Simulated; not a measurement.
# CrKP2S7Se, r2SCAN: a self-consistent calculation at fixed positions

Program: an electronic-structure code (development build), plane waves with its own PAW datasets. The cell is a crystal's, with a point defect. It was generated, and needn't be a real material.

## Input

Lengths are in Å, energies in eV and positions fractional. Keys for the starting density, mixing and convergence are left out.

```yaml
crystal:
  lattice:
    - [4.52095, 5.07117, 0.166424]
    - [4.543103, -5.09085, -0.028966]
    - [0.831129, -0.129313, -6.624419]
  atoms:
    - { symbol: Cr, position: [0.521839, 0.489627, 0.998517] }
    - { symbol: K, position: [0.089922, 0.870292, 0.505328] }
    - { symbol: P, position: [0.03692, 0.374046, 0.931856] }
    - { symbol: P, position: [0.6349, 0.960708, 0.080725] }
    - { symbol: S, position: [0.816478, 0.468375, 0.758824] }
    - { symbol: S, position: [0.521377, 0.170001, 0.234224] }
    - { symbol: S, position: [0.516771, 0.849935, 0.837166] }
    - { symbol: S, position: [0.123854, 0.502461, 0.165274] }
    - { symbol: S, position: [0.320138, 0.354193, 0.72511] }
    - { symbol: S, position: [0.641125, 0.678707, 0.279181] }
    - { symbol: S, position: [0.991082, 0.029154, 0.014463] }
    - { symbol: Se, position: [0.907357, 0.713963, 0.986446] }
kpoints:
  mp_grid: { grid: [3, 3, 3], shift: [0.5, 0.5, 0.0] }
magnetization:
  spin_polarized: false
scf:
  occupations: { method: fermi_dirac }
  lower_state_search: "off"
hamiltonian:
  pseudopotentials: { kind: paw }
  xc: r2scan
basis:
  ecutwfc: 500
```

## Result

- Free energy: -18260.9887 eV per cell, -1521.7491 eV per atom (its zero depends on the PAW datasets)
- Energy extrapolated to zero smearing: -18260.8489 eV per cell
- Valence electrons: 91
- k-points at the start of the run: 14
- Spin: not polarised

Electrons near each atom are the smooth valence density's integral over a sphere (radii in Å: Cr 1.40, K 1.40, P 1.39, S 1.32, Se 1.40). The spheres may overlap, only waves up to 11 Å⁻¹ are summed, and the values aren't ionic charges.

| Atom | Electrons |
|---|---|
| Cr 1 | 13.02 |
| K 2 | 7.78 |
| P 3 | 5.26 |
| P 4 | 5.12 |
| S 5 | 5.48 |
| S 6 | 5.39 |
| S 7 | 5.42 |
| S 8 | 5.53 |
| S 9 | 5.17 |
| S 10 | 5.32 |
| S 11 | 5.43 |
| Se 12 | 15.29 |

Long-wave Fourier components of the smooth valence density, as its integral over the cell times exp(-iG·r), in electrons:

| h k l | d, Å | Re | Im |
|---|---|---|---|
| 1 0 0 | 6.741 | 2.41 | 9.58 |
| 0 1 0 | 6.740 | -14.5 | 15.3 |
| 0 0 1 | 6.633 | 35.8 | 0.95 |
| 1 -1 0 | 5.078 | 16.8 | -13.4 |
| 0 1 1 | 5.003 | -13.2 | 2.13 |
| 1 0 1 | 4.867 | 0.86 | 16.7 |
| 1 0 -1 | 4.600 | -2.88 | 9.48 |
| 1 1 0 | 4.505 | -4.54 | 9.04 |
| 0 1 -1 | 4.492 | -15.5 | 10.4 |
| 1 -1 -1 | 4.109 | 10.3 | -1.68 |
| 1 -1 1 | 3.959 | 12.3 | 0.25 |
| 1 1 1 | 3.932 | -1.06 | 5.71 |
| 1 1 -1 | 3.551 | -10.6 | 5.90 |
| 2 0 0 | 3.370 | 22.5 | -2.52 |

This state isn't known to be the ground state.
